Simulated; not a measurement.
# Te2Rb4O6, PBE: a self-consistent calculation at fixed positions

Program: an electronic-structure code (development build), plane waves with its own PAW datasets. The cell is strained, with displaced atoms. It was generated, and needn't be a real material.

## Input

Lengths are in Å, energies in eV and positions fractional. Keys for the starting density, mixing and convergence are left out.

```yaml
crystal:
  lattice:
    - [0.092867, 6.605062, -0.033155]
    - [5.675035, -3.221989, 0.034428]
    - [-0.02379, 0.038323, -7.413123]
  atoms:
    - { symbol: Te, position: [0.385171, 0.706016, 0.660463] }
    - { symbol: Te, position: [0.658215, 0.318116, 0.363644] }
    - { symbol: Rb, position: [0.663151, 0.321675, 0.885079] }
    - { symbol: Rb, position: [0.318163, 0.66251, 0.13257] }
    - { symbol: O, position: [0.770445, 0.542258, 0.561711] }
    - { symbol: O, position: [0.322616, 0.488811, 0.480593] }
    - { symbol: Rb, position: [0.98068, 0.029763, 0.514426] }
    - { symbol: Rb, position: [0.999556, 0.032051, 0.990946] }
    - { symbol: O, position: [0.202697, 0.828612, 0.78585] }
    - { symbol: O, position: [0.37264, 0.163133, 0.203158] }
    - { symbol: O, position: [0.78579, 0.156415, 0.247628] }
    - { symbol: O, position: [0.62875, 0.797423, 0.804241] }
kpoints:
  mp_grid: { grid: [3, 3, 3], shift: [0.5, 0.5, 0.0] }
magnetization:
  spin_polarized: false
scf:
  occupations: { method: fermi_dirac }
  lower_state_search: "off"
hamiltonian:
  pseudopotentials: { kind: paw }
  xc: pbe
basis:
  ecutwfc: 420
```

## Result

- Free energy: -30429.8584 eV per cell, -2535.8215 eV per atom (its zero depends on the PAW datasets)
- Energy extrapolated to zero smearing: -30429.7648 eV per cell
- Valence electrons: 104
- k-points at the start of the run: 14
- Spin: not polarised

Electrons near each atom are the smooth valence density's integral over a sphere (radii in Å: Te 1.40, Rb 1.40, O 0.95). The spheres may overlap, only waves up to 11 Å⁻¹ are summed, and the values aren't ionic charges.

| Atom | Electrons |
|---|---|
| Te 1 | 14.99 |
| Te 2 | 14.56 |
| Rb 3 | 7.47 |
| Rb 4 | 7.46 |
| O 5 | 5.58 |
| O 6 | 5.66 |
| Rb 7 | 7.49 |
| Rb 8 | 7.51 |
| O 9 | 5.59 |
| O 10 | 5.56 |
| O 11 | 5.70 |
| O 12 | 5.75 |

Long-wave Fourier components of the smooth valence density, as its integral over the cell times exp(-iG·r), in electrons:

| h k l | d, Å | Re | Im |
|---|---|---|---|
| 0 0 1 | 7.413 | -12.3 | 2.99 |
| 1 0 0 | 5.790 | -16.6 | 3.51 |
| 0 1 0 | 5.720 | -2.62 | -0.36 |
| 1 -1 0 | 5.650 | -7.14 | 2.82 |
| 1 0 1 | 4.576 | 11.7 | -4.95 |
| 1 0 -1 | 4.550 | -2.15 | -3.02 |
| 0 1 -1 | 4.543 | 43.0 | 1.19 |
| 1 -1 1 | 4.520 | -9.67 | 2.12 |
| 0 1 1 | 4.514 | -16.6 | 0.22 |
| 1 -1 -1 | 4.468 | 8.29 | -3.40 |
| 0 0 2 | 3.706 | -4.81 | 0.61 |
| 1 1 0 | 3.343 | 37.2 | -4.60 |
| 2 -1 0 | 3.301 | 27.6 | -3.18 |
| 1 -2 0 | 3.263 | 32.4 | 2.79 |

This state isn't known to be the ground state.
